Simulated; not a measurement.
# NTm, PBE: a self-consistent calculation at fixed positions

Program: an electronic-structure code (development build), plane waves with its own PAW datasets. The cell is a known structure type with other elements put in, at an estimated volume. It was generated, and needn't be a real material.

## Input

Lengths are in Å, energies in eV and positions fractional. Keys for the starting density, mixing and convergence are left out.

```yaml
crystal:
  lattice:
    - [0.0, 2.465144, 2.465144]
    - [2.465144, 0.0, 2.465144]
    - [2.465144, 2.465144, 0.0]
  atoms:
    - { symbol: "N", position: [0.5, 0.5, 0.5] }
    - { symbol: Tm, position: [0.0, 0.0, 0.0] }
kpoints:
  mp_grid: { grid: [6, 6, 6], shift: [0.0, 0.0, 0.0] }
magnetization:
  spin_polarized: false
scf:
  occupations: { method: cold, width: 0.0589 }
  lower_state_search: "off"
hamiltonian:
  pseudopotentials: { kind: paw }
  xc: pbe
basis:
  ecutwfc: 420
```

## Result

- Free energy: -13297.6598 eV per cell, -6648.8299 eV per atom (its zero depends on the PAW datasets)
- Energy extrapolated to zero smearing: -13297.6626 eV per cell
- Valence electrons: 28
- k-points at the start of the run: 16
- Spin: not polarised

Electrons near each atom are the smooth valence density's integral over a sphere (radii in Å: N 1.02, Tm 1.40). The spheres may overlap, only waves up to 11 Å⁻¹ are summed, and the values aren't ionic charges.

| Atom | Electrons |
|---|---|
| N 1 | 4.70 |
| Tm 2 | 20.87 |

Long-wave Fourier components of the smooth valence density, as its integral over the cell times exp(-iG·r), in electrons:

| h k l | d, Å | Re | Im |
|---|---|---|---|
| 0 0 1 | 2.846 | 11.9 | 0.00 |
| 0 1 0 | 2.846 | 11.9 | 0.00 |
| 1 0 0 | 2.846 | 11.9 | 0.00 |
| 1 1 1 | 2.846 | 11.9 | 0.00 |
| 0 1 1 | 2.465 | 16.7 | 0.00 |
| 1 0 1 | 2.465 | 16.7 | 0.00 |
| 1 1 0 | 2.465 | 16.7 | 0.00 |
| 0 1 -1 | 1.743 | 11.4 | 0.00 |
| 1 0 -1 | 1.743 | 11.4 | 0.00 |
| 1 1 2 | 1.743 | 11.4 | 0.00 |
| 1 2 1 | 1.743 | 11.4 | 0.00 |
| 1 -1 0 | 1.743 | 11.4 | 0.00 |
| 2 1 1 | 1.743 | 11.4 | 0.00 |
| 0 1 2 | 1.486 | 7.05 | 0.00 |

This state isn't known to be the ground state.
